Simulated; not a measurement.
# ErH, PBE: a self-consistent calculation at fixed positions

Program: an electronic-structure code (development build), plane waves with its own PAW datasets. The cell is a known structure type with other elements put in, at an estimated volume. It was generated, and needn't be a real material.

## Input

Lengths are in Å, energies in eV and positions fractional. Keys for the starting density, mixing and convergence are left out.

```yaml
crystal:
  lattice:
    - [0.0, 2.42266, 2.42266]
    - [2.42266, 0.0, 2.42266]
    - [2.42266, 2.42266, 0.0]
  atoms:
    - { symbol: Er, position: [0.0, 0.0, 0.0] }
    - { symbol: H, position: [0.5, 0.5, 0.5] }
kpoints:
  mp_grid: { grid: [6, 6, 6], shift: [0.0, 0.0, 0.0] }
magnetization:
  spin_polarized: false
scf:
  occupations: { method: fermi_dirac }
  lower_state_search: "off"
hamiltonian:
  pseudopotentials: { kind: paw }
  xc: pbe
basis:
  ecutwfc: 420
```

## Result

- Free energy: -12102.7388 eV per cell, -6051.3694 eV per atom (its zero depends on the PAW datasets)
- Energy extrapolated to zero smearing: -12102.4990 eV per cell
- Valence electrons: 23
- k-points at the start of the run: 16
- Spin: not polarised

Electrons near each atom are the smooth valence density's integral over a sphere (radii in Å: Er 1.40, H 0.66). The spheres may overlap, only waves up to 11 Å⁻¹ are summed, and the values aren't ionic charges.

| Atom | Electrons |
|---|---|
| Er 1 | 20.13 |
| H 2 | 0.65 |

Long-wave Fourier components of the smooth valence density, as its integral over the cell times exp(-iG·r), in electrons:

| h k l | d, Å | Re | Im |
|---|---|---|---|
| 0 0 1 | 2.797 | 13.2 | 0.00 |
| 0 1 0 | 2.797 | 13.2 | 0.00 |
| 1 0 0 | 2.797 | 13.2 | 0.00 |
| 1 1 1 | 2.797 | 13.2 | 0.00 |
| 0 1 1 | 2.423 | 13.0 | 0.00 |
| 1 0 1 | 2.423 | 13.0 | 0.00 |
| 1 1 0 | 2.423 | 13.0 | 0.00 |
| 0 1 -1 | 1.713 | 8.73 | 0.00 |
| 1 0 -1 | 1.713 | 8.73 | 0.00 |
| 1 1 2 | 1.713 | 8.73 | 0.00 |
| 1 -1 0 | 1.713 | 8.73 | 0.00 |
| 1 2 1 | 1.713 | 8.73 | 0.00 |
| 2 1 1 | 1.713 | 8.73 | 0.00 |
| 0 1 2 | 1.461 | 6.12 | 0.00 |

This state isn't known to be the ground state.
